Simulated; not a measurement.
# Sc5Ge4Si6, r2SCAN: a self-consistent calculation at fixed positions

Program: an electronic-structure code (development build), plane waves with its own PAW datasets. The cell is a known structure type with other elements put in, then strained and with its atoms displaced. It was generated, and needn't be a real material.

## Input

Lengths are in Å, energies in eV and positions fractional. Keys for the starting density, mixing and convergence are left out.

```yaml
crystal:
  lattice:
    - [-2.094755, 4.84674, 6.751985]
    - [4.098803, -0.023992, -0.010164]
    - [2.037681, 4.781384, -6.72225]
  atoms:
    - { symbol: Sc, position: [0.012965, 0.049444, 0.994849] }
    - { symbol: Sc, position: [0.264304, 0.239832, 0.758571] }
    - { symbol: Sc, position: [0.67103, 0.744241, 0.230395] }
    - { symbol: Sc, position: [0.668247, 0.488827, 0.673057] }
    - { symbol: Sc, position: [0.354718, 0.50101, 0.372743] }
    - { symbol: Ge, position: [0.43179, 0.173629, 0.111096] }
    - { symbol: Ge, position: [0.923929, 0.172164, 0.599579] }
    - { symbol: Ge, position: [0.591003, 0.765502, 0.911069] }
    - { symbol: Ge, position: [0.08102, 0.815241, 0.462268] }
    - { symbol: Si, position: [0.727546, 0.336441, 0.999949] }
    - { symbol: Si, position: [0.991337, 0.372615, 0.314351] }
    - { symbol: Si, position: [0.26661, 0.646802, 0.974401] }
    - { symbol: Si, position: [0.000925, 0.630788, 0.707835] }
    - { symbol: Si, position: [0.422035, 0.98997, 0.581665] }
    - { symbol: Si, position: [0.573526, 0.133535, 0.378156] }
kpoints:
  mp_grid: { grid: [3, 5, 3], shift: [0.5, 0.5, 0.0] }
magnetization:
  spin_polarized: false
scf:
  occupations: { method: fermi_dirac, width: 0.0552 }
  lower_state_search: "off"
hamiltonian:
  pseudopotentials: { kind: paw }
  xc: r2scan
basis:
  ecutwfc: 500
```

## Result

- Free energy: -31748.9763 eV per cell, -2116.5984 eV per atom (its zero depends on the PAW datasets)
- Energy extrapolated to zero smearing: -31748.9343 eV per cell
- Valence electrons: 135
- k-points at the start of the run: 23
- Spin: not polarised

Electrons near each atom are the smooth valence density's integral over a sphere (radii in Å: Sc 1.40, Ge 1.40, Si 1.40). The spheres may overlap, only waves up to 11 Å⁻¹ are summed, and the values aren't ionic charges.

| Atom | Electrons |
|---|---|
| Sc 1 | 9.35 |
| Sc 2 | 9.66 |
| Sc 3 | 9.75 |
| Sc 4 | 9.70 |
| Sc 5 | 9.75 |
| Ge 6 | 13.37 |
| Ge 7 | 13.39 |
| Ge 8 | 13.30 |
| Ge 9 | 13.26 |
| Si 10 | 3.58 |
| Si 11 | 3.42 |
| Si 12 | 3.46 |
| Si 13 | 3.90 |
| Si 14 | 3.61 |
| Si 15 | 3.84 |

Long-wave Fourier components of the smooth valence density, as its integral over the cell times exp(-iG·r), in electrons:

| h k l | d, Å | Re | Im |
|---|---|---|---|
| 1 0 0 | 7.854 | -6.73 | 0.20 |
| 0 0 1 | 7.809 | -2.95 | 5.21 |
| 1 0 -1 | 6.732 | -16.7 | -6.09 |
| 1 0 1 | 4.814 | -25.1 | 13.7 |
| 2 0 -1 | 4.077 | -3.57 | 0.66 |
| 1 0 -2 | 4.058 | 5.03 | -1.50 |
| 2 0 0 | 3.927 | 16.2 | -7.53 |
| 1 -1 -1 | 3.926 | 13.5 | -0.28 |
| 0 1 0 | 3.916 | 6.17 | -2.77 |
| 0 0 2 | 3.904 | 9.83 | -4.17 |
| 1 -1 0 | 3.787 | 24.0 | 0.53 |
| 0 1 1 | 3.755 | 16.3 | -1.85 |
| 2 0 -2 | 3.366 | 7.41 | 3.18 |
| 2 -1 -1 | 3.311 | -0.50 | 3.36 |

This state isn't known to be the ground state.
